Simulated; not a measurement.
# CsAl, PBE: a self-consistent calculation at fixed positions

Program: an electronic-structure code (development build), plane waves with its own PAW datasets. The cell is a known structure type with other elements put in, then strained and with its atoms displaced. It was generated, and needn't be a real material.

## Input

Lengths are in Å, energies in eV and positions fractional. Keys for the starting density, mixing and convergence are left out.

```yaml
crystal:
  lattice:
    - [0.00022, 3.236127, 3.24253]
    - [3.23323, 0.001277, 3.241473]
    - [3.234679, 3.23652, -0.000172]
  atoms:
    - { symbol: Cs, position: [0.013802, 0.035238, 0.972982] }
    - { symbol: Al, position: [0.474027, 0.486862, 0.519658] }
kpoints:
  mp_grid: { grid: [5, 5, 5], shift: [0.5, 0.5, 0.0] }
magnetization:
  spin_polarized: false
scf:
  occupations: { method: fermi_dirac }
  lower_state_search: "off"
hamiltonian:
  pseudopotentials: { kind: paw }
  xc: pbe
basis:
  ecutwfc: 420
```

## Result

- Free energy: -6205.3895 eV per cell, -3102.6948 eV per atom (its zero depends on the PAW datasets)
- Energy extrapolated to zero smearing: -6205.3452 eV per cell
- Valence electrons: 12
- k-points at the start of the run: 63
- Spin: not polarised

Electrons near each atom are the smooth valence density's integral over a sphere (radii in Å: Cs 1.40, Al 1.40). The spheres may overlap, only waves up to 11 Å⁻¹ are summed, and the values aren't ionic charges.

| Atom | Electrons |
|---|---|
| Cs 1 | 6.74 |
| Al 2 | 1.84 |

Long-wave Fourier components of the smooth valence density, as its integral over the cell times exp(-iG·r), in electrons:

| h k l | d, Å | Re | Im |
|---|---|---|---|
| 0 0 1 | 3.739 | 3.21 | 0.84 |
| 1 1 1 | 3.739 | 3.23 | -0.71 |
| 1 0 0 | 3.738 | 3.26 | -0.53 |
| 0 1 0 | 3.736 | 3.16 | -1.02 |
| 1 1 0 | 3.242 | 3.87 | -0.84 |
| 1 0 1 | 3.236 | 4.02 | 0.30 |
| 0 1 1 | 3.234 | 4.02 | -0.20 |
| 2 1 1 | 2.291 | 1.33 | -0.29 |
| 1 0 -1 | 2.290 | 1.31 | -0.34 |
| 0 1 -1 | 2.290 | 1.25 | -0.51 |
| 1 2 1 | 2.289 | 1.27 | -0.47 |
| 1 1 2 | 2.288 | 1.33 | 0.04 |
| 1 -1 0 | 2.287 | 1.32 | 0.18 |
| 2 1 0 | 1.954 | 0.55 | -0.17 |

This state isn't known to be the ground state.
